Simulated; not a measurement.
# I6Y2, PBE: a self-consistent calculation at fixed positions

Program: an electronic-structure code (development build), plane waves with its own PAW datasets. The cell is strained, with displaced atoms. It was generated, and needn't be a real material.

## Input

Lengths are in Å, energies in eV and positions fractional. Keys for the starting density, mixing and convergence are left out.

```yaml
crystal:
  lattice:
    - [7.165111, 0.012568, -0.025126]
    - [-3.571671, 6.327889, 0.013983]
    - [-3.602287, 2.106631, 6.676606]
  atoms:
    - { symbol: I, position: [0.05782, 0.584962, 0.278733] }
    - { symbol: I, position: [0.456235, 0.259893, 0.243539] }
    - { symbol: I, position: [0.729549, 0.869134, 0.263711] }
    - { symbol: I, position: [0.943813, 0.447889, 0.740231] }
    - { symbol: I, position: [0.554052, 0.698286, 0.772338] }
    - { symbol: I, position: [0.260249, 0.060072, 0.742949] }
    - { symbol: "Y", position: [0.176575, 0.852073, 0.485405] }
    - { symbol: "Y", position: [0.841459, 0.18382, 0.476695] }
kpoints:
  mp_grid: { grid: [3, 3, 3], shift: [0.5, 0.5, 0.5] }
magnetization:
  spin_polarized: false
scf:
  occupations: { method: fermi_dirac, width: 0.0419 }
  lower_state_search: "off"
hamiltonian:
  pseudopotentials: { kind: paw }
  xc: pbe
basis:
  ecutwfc: 420
```

## Result

- Free energy: -52783.8080 eV per cell, -6597.9760 eV per atom (its zero depends on the PAW datasets)
- Energy extrapolated to zero smearing: -52783.8080 eV per cell
- Valence electrons: 124
- k-points at the start of the run: 14
- Spin: not polarised

Electrons near each atom are the smooth valence density's integral over a sphere (radii in Å: I 1.40, Y 1.40). The spheres may overlap, only waves up to 11 Å⁻¹ are summed, and the values aren't ionic charges.

| Atom | Electrons |
|---|---|
| I 1 | 15.31 |
| I 2 | 15.22 |
| I 3 | 15.17 |
| I 4 | 15.17 |
| I 5 | 15.13 |
| I 6 | 15.19 |
| Y 7 | 9.06 |
| Y 8 | 8.97 |

Long-wave Fourier components of the smooth valence density, as the integral over the cell of the density times exp(-iG·r), in electrons:

| h k l | d, Å | Re | Im |
|---|---|---|---|
| 0 0 1 | 6.663 | -20.8 | -1.84 |
| 0 1 0 | 6.037 | 0.14 | 6.47 |
| 1 -1 -1 | 5.956 | 14.3 | 1.88 |
| 1 0 0 | 5.952 | 5.20 | 0.24 |
| 0 1 1 | 5.351 | -7.94 | -1.99 |
| 1 0 -1 | 5.311 | -23.5 | 0.51 |
| 1 -1 0 | 5.271 | -9.42 | -7.96 |
| 0 1 -1 | 3.922 | -5.09 | 2.42 |
| 1 -1 -2 | 3.910 | 0.31 | 7.93 |
| 1 0 1 | 3.891 | -2.42 | 1.41 |
| 1 1 0 | 3.643 | -21.2 | -4.37 |
| 1 -2 -1 | 3.632 | -24.5 | 4.89 |
| 2 -1 -1 | 3.583 | -16.4 | 1.61 |
| 0 1 2 | 3.382 | 4.18 | -6.59 |

This state isn't known to be the ground state.
